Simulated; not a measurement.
# Mn2Be2Te2, r2SCAN: a self-consistent calculation at fixed positions

Program: an electronic-structure code (development build), plane waves with its own PAW datasets. The cell is a known structure type with other elements put in, at an estimated volume. It was generated, and needn't be a real material.

## Input

Lengths are in Å, energies in eV and positions fractional. Keys for the starting density, mixing and convergence are left out.

```yaml
crystal:
  lattice:
    - [0.0, 4.89999179, 0.0]
    - [3.33536629, 0.0, 0.0]
    - [1.66768314, 2.4499959, -5.97154754]
  atoms:
    - { symbol: Mn, position: [0.11847, 0.61847, 0.76306] }
    - { symbol: Mn, position: [0.88153, 0.38153, 0.23694] }
    - { symbol: Be, position: [0.25672, 0.0, 0.0] }
    - { symbol: Be, position: [0.74328, 0.0, 0.0] }
    - { symbol: Te, position: [0.29073, 0.29073, 0.41854] }
    - { symbol: Te, position: [0.70927, 0.70927, 0.58146] }
kpoints:
  mp_grid: { grid: [4, 6, 3], shift: [0.0, 0.5, 0.5] }
magnetization:
  spin_polarized: true
  magnetic_field: 49.44
scf:
  occupations: { method: methfessel_paxton, width: 0.038 }
hamiltonian:
  pseudopotentials: { kind: paw }
  xc: r2scan
basis:
  ecutwfc: 500
```

## Result

- Free energy: -21981.6401 eV per cell, -3663.6067 eV per atom (its zero depends on the PAW datasets)
- Energy extrapolated to zero smearing: -21981.6400 eV per cell
- Valence electrons: 66
- k-points at the start of the run: 36
- Spin: collinear
- Total spin moment of the cell: about 6.2 μB

Electrons near each atom are the smooth valence density's integral over a sphere (radii in Å: Mn 1.40, Be 1.31, Te 1.40). The spheres may overlap, only waves up to 11 Å⁻¹ are summed, and the values aren't ionic charges. The spin moments are the program's own, from other spheres that don't overlap.

| Atom | Electrons | Spin moment, μB |
|---|---|---|
| Mn 1 | 14.52 | 3.21 |
| Mn 2 | 14.52 | 3.21 |
| Be 3 | 1.64 | -0.03 |
| Be 4 | 1.64 | -0.03 |
| Te 5 | 14.29 | -0.12 |
| Te 6 | 14.29 | -0.12 |

Long-wave Fourier components of the smooth valence density, as its integral over the cell times exp(-iG·r), in electrons:

| h k l | d, Å | Re | Im |
|---|---|---|---|
| 0 0 1 | 5.971 | -18.6 | 0.00 |
| 1 0 1 | 4.533 | 12.2 | 0.00 |
| 1 0 0 | 4.533 | 12.2 | 0.00 |
| 0 1 0 | 3.212 | -19.8 | 0.00 |
| 0 1 1 | 3.212 | -19.8 | 0.00 |
| 1 0 2 | 3.090 | 0.36 | 0.00 |
| 1 0 -1 | 3.090 | 0.36 | 0.00 |
| 0 0 2 | 2.986 | -9.60 | 0.00 |
| 1 1 1 | 2.757 | -2.32 | 0.00 |
| 1 -1 0 | 2.757 | -2.32 | 0.00 |
| 0 1 2 | 2.557 | 23.1 | 0.00 |
| 0 1 -1 | 2.557 | 23.1 | 0.00 |
| 1 1 0 | 2.503 | -15.2 | 0.00 |
| 1 1 2 | 2.503 | -15.2 | 0.00 |

This state isn't known to be the ground state.
